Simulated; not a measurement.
# Sc4Sn4Mg2, a composed functional: a self-consistent calculation at fixed positions

Program: an electronic-structure code (development build), plane waves with its own PAW datasets. The cell is a known structure type with other elements put in, at an estimated volume, with no exact symmetry. It was generated, and needn't be a real material.

## Input

Lengths are in Å, energies in eV and positions fractional. Keys for the starting density, mixing and convergence are left out.

```yaml
crystal:
  lattice:
    - [7.50875059, 0.04096303, 0.03002895]
    - [0.04096303, 7.47423919, -0.03673761]
    - [0.01643162, -0.02010198, 4.07247958]
  atoms:
    - { symbol: Sc, position: [0.16473, 0.67774, 0.502313] }
    - { symbol: Sc, position: [0.323824, 0.176692, 0.499208] }
    - { symbol: Sc, position: [0.833551, 0.318713, 0.480015] }
    - { symbol: Sc, position: [0.667999, 0.827785, 0.498774] }
    - { symbol: Sn, position: [0.371581, 0.873114, 0.995708] }
    - { symbol: Sn, position: [0.130441, 0.381791, 0.994857] }
    - { symbol: Sn, position: [0.635152, 0.122358, 0.998414] }
    - { symbol: Sn, position: [0.875149, 0.632145, 0.999875] }
    - { symbol: Mg, position: [0.000324, 0.005604, 2.1e-05] }
    - { symbol: Mg, position: [0.502772, 0.50458, 0.98949] }
kpoints:
  mp_grid: { grid: [3, 3, 5], shift: [0.5, 0.5, 0.5] }
magnetization:
  spin_polarized: false
scf:
  occupations: { method: fermi_dirac }
  lower_state_search: "off"
hamiltonian:
  pseudopotentials: { kind: paw }
  xc: { exchange: r2scan, correlation: pbe }
basis:
  ecutwfc: 500
```

## Result

- Free energy: -36573.3475 eV per cell, -3657.3347 eV per atom (its zero depends on the PAW datasets)
- Energy extrapolated to zero smearing: -36573.2963 eV per cell
- Valence electrons: 120
- k-points at the start of the run: 23
- Spin: not polarised

Electrons near each atom are the smooth valence density's integral over a sphere (radii in Å: Sc 1.40, Sn 1.40, Mg 1.40). The spheres may overlap, only waves up to 11 Å⁻¹ are summed, and the values aren't ionic charges.

| Atom | Electrons |
|---|---|
| Sc 1 | 9.43 |
| Sc 2 | 9.40 |
| Sc 3 | 9.41 |
| Sc 4 | 9.43 |
| Sn 5 | 12.52 |
| Sn 6 | 12.55 |
| Sn 7 | 12.52 |
| Sn 8 | 12.53 |
| Mg 9 | 8.90 |
| Mg 10 | 8.86 |

Long-wave Fourier components of the smooth valence density, as its integral over the cell times exp(-iG·r), in electrons:

| h k l | d, Å | Re | Im |
|---|---|---|---|
| 1 0 0 | 7.508 | 1.19 | 0.01 |
| 0 1 0 | 7.474 | 0.64 | 0.77 |
| 1 1 0 | 5.326 | -12.5 | 0.65 |
| 1 -1 0 | 5.268 | -12.7 | 1.73 |
| 0 0 1 | 4.072 | 25.5 | 0.27 |
| 2 0 0 | 3.754 | -2.24 | -0.74 |
| 0 2 0 | 3.737 | -2.40 | -0.97 |
| 1 0 1 | 3.592 | 1.11 | -0.54 |
| 0 1 -1 | 3.591 | 0.48 | 1.03 |
| 1 0 -1 | 3.567 | -1.33 | 1.23 |
| 0 1 1 | 3.561 | -1.20 | 0.63 |
| 2 1 0 | 3.370 | -5.85 | 2.10 |
| 1 2 0 | 3.360 | 6.53 | -1.63 |
| 2 -1 0 | 3.340 | 3.28 | -1.15 |

This state isn't known to be the ground state.
